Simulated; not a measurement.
# Ge2Y2Au2, r2SCAN: a self-consistent calculation at fixed positions

Program: an electronic-structure code (development build), plane waves with its own PAW datasets. The cell is a known structure type with other elements put in, then strained and with its atoms displaced. It was generated, and needn't be a real material.

## Input

Lengths are in Å, energies in eV and positions fractional. Keys for the starting density, mixing and convergence are left out.

```yaml
crystal:
  lattice:
    - [4.187185, -0.031739, 0.063305]
    - [-2.121079, 3.694395, -0.018972]
    - [0.111404, 0.025768, 7.722898]
  atoms:
    - { symbol: Ge, position: [0.303627, 0.660122, 0.779765] }
    - { symbol: Ge, position: [0.676146, 0.377699, 0.287451] }
    - { symbol: "Y", position: [0.033528, 0.008657, 0.014441] }
    - { symbol: "Y", position: [0.004797, 0.015169, 0.509679] }
    - { symbol: Au, position: [0.353978, 0.652631, 0.242139] }
    - { symbol: Au, position: [0.693707, 0.348483, 0.729498] }
kpoints:
  mp_grid: { grid: [5, 5, 3], shift: [0.0, 0.5, 0.0] }
magnetization:
  spin_polarized: false
scf:
  occupations: { method: fermi_dirac }
  lower_state_search: "off"
hamiltonian:
  pseudopotentials: { kind: paw }
  xc: r2scan
basis:
  ecutwfc: 500
```

## Result

- Free energy: -42656.5968 eV per cell, -7109.4328 eV per atom (its zero depends on the PAW datasets)
- Energy extrapolated to zero smearing: -42656.5644 eV per cell
- Valence electrons: 88
- k-points at the start of the run: 38
- Spin: not polarised

Electrons near each atom are the smooth valence density's integral over a sphere (radii in Å: Ge 1.40, Y 1.40, Au 1.40). The spheres may overlap, only waves up to 11 Å⁻¹ are summed, and the values aren't ionic charges.

| Atom | Electrons |
|---|---|
| Ge 1 | 13.47 |
| Ge 2 | 13.54 |
| Y 3 | 8.85 |
| Y 4 | 8.90 |
| Au 5 | 18.29 |
| Au 6 | 18.28 |

Long-wave Fourier components of the smooth valence density, as the integral over the cell of the density times exp(-iG·r), in electrons:

| h k l | d, Å | Re | Im |
|---|---|---|---|
| 0 0 1 | 7.720 | -2.04 | -0.27 |
| 0 0 2 | 3.860 | -34.3 | 2.02 |
| 0 1 0 | 3.678 | -16.6 | 0.71 |
| 1 -1 0 | 3.662 | -9.03 | -0.67 |
| 1 0 0 | 3.614 | -8.77 | -0.10 |
| 1 -1 1 | 3.338 | 5.22 | -2.24 |
| 0 1 1 | 3.330 | 6.52 | 7.03 |
| 0 1 -1 | 3.311 | -3.93 | 3.84 |
| 1 0 1 | 3.311 | -3.08 | -2.75 |
| 1 -1 -1 | 3.280 | -4.75 | 11.2 |
| 1 0 -1 | 3.237 | 3.86 | -11.3 |
| 1 -1 2 | 2.687 | 25.4 | -3.78 |
| 1 0 2 | 2.677 | 26.0 | -4.35 |
| 0 1 2 | 2.672 | 29.6 | -6.40 |

This state isn't known to be the ground state.
